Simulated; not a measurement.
# Cl6HfLi4, PBEsol: a self-consistent calculation at fixed positions

Program: an electronic-structure code (development build), plane waves with its own PAW datasets. The cell is a known structure type with other elements put in, at an estimated volume. It was generated, and needn't be a real material.

## Input

Lengths are in Å, energies in eV and positions fractional. Keys for the starting density, mixing and convergence are left out.

```yaml
crystal:
  lattice:
    - [6.151463, 0.0, 0.0]
    - [0.568683, 6.177091, 0.0]
    - [1.765749, 1.826038, 6.687546]
  atoms:
    - { symbol: Cl, position: [0.1227, 0.6477, 0.1084] }
    - { symbol: Cl, position: [0.8773, 0.3523, 0.8916] }
    - { symbol: Hf, position: [0.0, 0.0, 0.0] }
    - { symbol: Cl, position: [0.2157, 0.0229, 0.6954] }
    - { symbol: Cl, position: [0.7843, 0.9771, 0.3046] }
    - { symbol: Cl, position: [0.27, 0.127, 0.0884] }
    - { symbol: Cl, position: [0.73, 0.873, 0.9116] }
    - { symbol: Li, position: [0.50408, 0.4202, 0.28775] }
    - { symbol: Li, position: [0.49592, 0.5798, 0.71225] }
    - { symbol: Li, position: [0.27738, 0.68076, 0.45809] }
    - { symbol: Li, position: [0.72262, 0.31924, 0.54191] }
kpoints:
  mp_grid: { grid: [3, 3, 3], shift: [0.0, 0.0, 0.5] }
magnetization:
  spin_polarized: false
scf:
  occupations: { method: fermi_dirac }
  lower_state_search: "off"
hamiltonian:
  pseudopotentials: { kind: paw }
  xc: pbesol
basis:
  ecutwfc: 420
```

## Result

- Free energy: -22785.3594 eV per cell, -2071.3963 eV per atom (its zero depends on the PAW datasets)
- Energy extrapolated to zero smearing: -22785.3579 eV per cell
- Valence electrons: 80
- k-points at the start of the run: 14
- Spin: not polarised

Electrons near each atom are the smooth valence density's integral over a sphere (radii in Å: Cl 1.28, Hf 1.40, Li 1.40). The spheres may overlap, only waves up to 11 Å⁻¹ are summed, and the values aren't ionic charges.

| Atom | Electrons |
|---|---|
| Cl 1 | 6.37 |
| Cl 2 | 6.37 |
| Hf 3 | 25.11 |
| Cl 4 | 6.36 |
| Cl 5 | 6.36 |
| Cl 6 | 6.40 |
| Cl 7 | 6.40 |
| Li 8 | 2.37 |
| Li 9 | 2.37 |
| Li 10 | 2.38 |
| Li 11 | 2.38 |

Long-wave Fourier components of the smooth valence density, as its integral over the cell times exp(-iG·r), in electrons:

| h k l | d, Å | Re | Im |
|---|---|---|---|
| 0 0 1 | 6.688 | 33.2 | 0.00 |
| 1 0 0 | 5.959 | 26.6 | 0.00 |
| 0 1 0 | 5.959 | 29.5 | 0.00 |
| 0 1 1 | 5.178 | 24.9 | 0.00 |
| 1 0 1 | 5.070 | 26.9 | 0.00 |
| 1 1 1 | 4.367 | 24.5 | 0.00 |
| 1 1 0 | 4.268 | 22.7 | 0.00 |
| 1 -1 0 | 4.162 | 21.0 | 0.00 |
| 1 0 -1 | 4.012 | 27.3 | 0.00 |
| 0 1 -1 | 3.961 | 19.4 | 0.00 |
| 1 -1 -1 | 3.569 | 16.0 | 0.00 |
| 1 -1 1 | 3.499 | 19.7 | 0.00 |
| 0 0 2 | 3.344 | 17.7 | 0.00 |
| 0 1 2 | 3.312 | 14.7 | 0.00 |

This state isn't known to be the ground state.
